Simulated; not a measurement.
# IrLiGa2TlSe2Co2, r2SCAN: a self-consistent calculation at fixed positions

Program: an electronic-structure code (development build), plane waves with its own PAW datasets. The cell is a stack of two films. It was generated, and needn't be a real material.

## Input

Lengths are in Å, energies in eV and positions fractional. Keys for the starting density, mixing and convergence are left out.

```yaml
crystal:
  lattice:
    - [3.975353, -0.000149, 0.00066]
    - [-0.000149, 3.976178, -1.5e-05]
    - [0.00163, -3.7e-05, 9.81321]
  atoms:
    - { symbol: Ir, position: [0.668554, 0.53405, 0.071579] }
    - { symbol: Li, position: [0.128654, 0.088638, 0.083408] }
    - { symbol: Ga, position: [0.143422, 0.552057, 0.241182] }
    - { symbol: Ga, position: [0.589172, 0.0809, 0.244227] }
    - { symbol: Tl, position: [0.982532, 0.00689, 0.886088] }
    - { symbol: Se, position: [0.985341, 0.007052, 0.477222] }
    - { symbol: Se, position: [0.425665, 0.525935, 0.714952] }
    - { symbol: Co, position: [0.417038, 0.986453, 0.600837] }
    - { symbol: Co, position: [0.963829, 0.504738, 0.584282] }
kpoints:
  mp_grid: { grid: [5, 5, 2], shift: [0.0, 0.0, 0.5] }
magnetization:
  spin_polarized: false
scf:
  occupations: { method: cold, width: 0.015 }
  lower_state_search: "off"
hamiltonian:
  pseudopotentials: { kind: paw }
  xc: r2scan
basis:
  ecutwfc: 500
```

## Result

- Free energy: -52410.2105 eV per cell, -5823.3567 eV per atom (its zero depends on the PAW datasets)
- Energy extrapolated to zero smearing: -52410.2105 eV per cell
- Valence electrons: 125
- k-points at the start of the run: 25
- Spin: not polarised

Electrons near each atom are the smooth valence density's integral over a sphere (radii in Å: Ir 1.40, Li 1.40, Ga 1.40, Tl 1.40, Se 1.40, Co 1.39). The spheres may overlap, only waves up to 11 Å⁻¹ are summed, and the values aren't ionic charges.

| Atom | Electrons |
|---|---|
| Ir 1 | 15.99 |
| Li 2 | 3.80 |
| Ga 3 | 12.10 |
| Ga 4 | 12.08 |
| Tl 5 | 11.33 |
| Se 6 | 15.51 |
| Se 7 | 15.40 |
| Co 8 | 17.22 |
| Co 9 | 17.04 |

Long-wave Fourier components of the smooth valence density, as its integral over the cell times exp(-iG·r), in electrons:

| h k l | d, Å | Re | Im |
|---|---|---|---|
| 0 0 1 | 9.813 | -18.7 | 5.48 |
| 0 0 2 | 4.907 | 1.74 | -34.5 |
| 0 1 0 | 3.976 | -2.26 | 2.50 |
| 1 0 0 | 3.975 | 4.64 | -0.80 |
| 0 1 -1 | 3.685 | -7.63 | 1.70 |
| 0 1 1 | 3.685 | -15.2 | -2.15 |
| 1 0 1 | 3.685 | -0.52 | 8.36 |
| 1 0 -1 | 3.684 | -17.9 | 14.6 |
| 0 0 3 | 3.271 | -3.32 | 24.4 |
| 1 0 2 | 3.089 | 21.7 | 29.1 |
| 0 1 -2 | 3.089 | 10.8 | -19.9 |
| 0 1 2 | 3.089 | 17.7 | 21.4 |
| 1 0 -2 | 3.088 | 24.3 | -4.48 |
| 1 -1 0 | 2.811 | -5.99 | -2.02 |

This state isn't known to be the ground state.
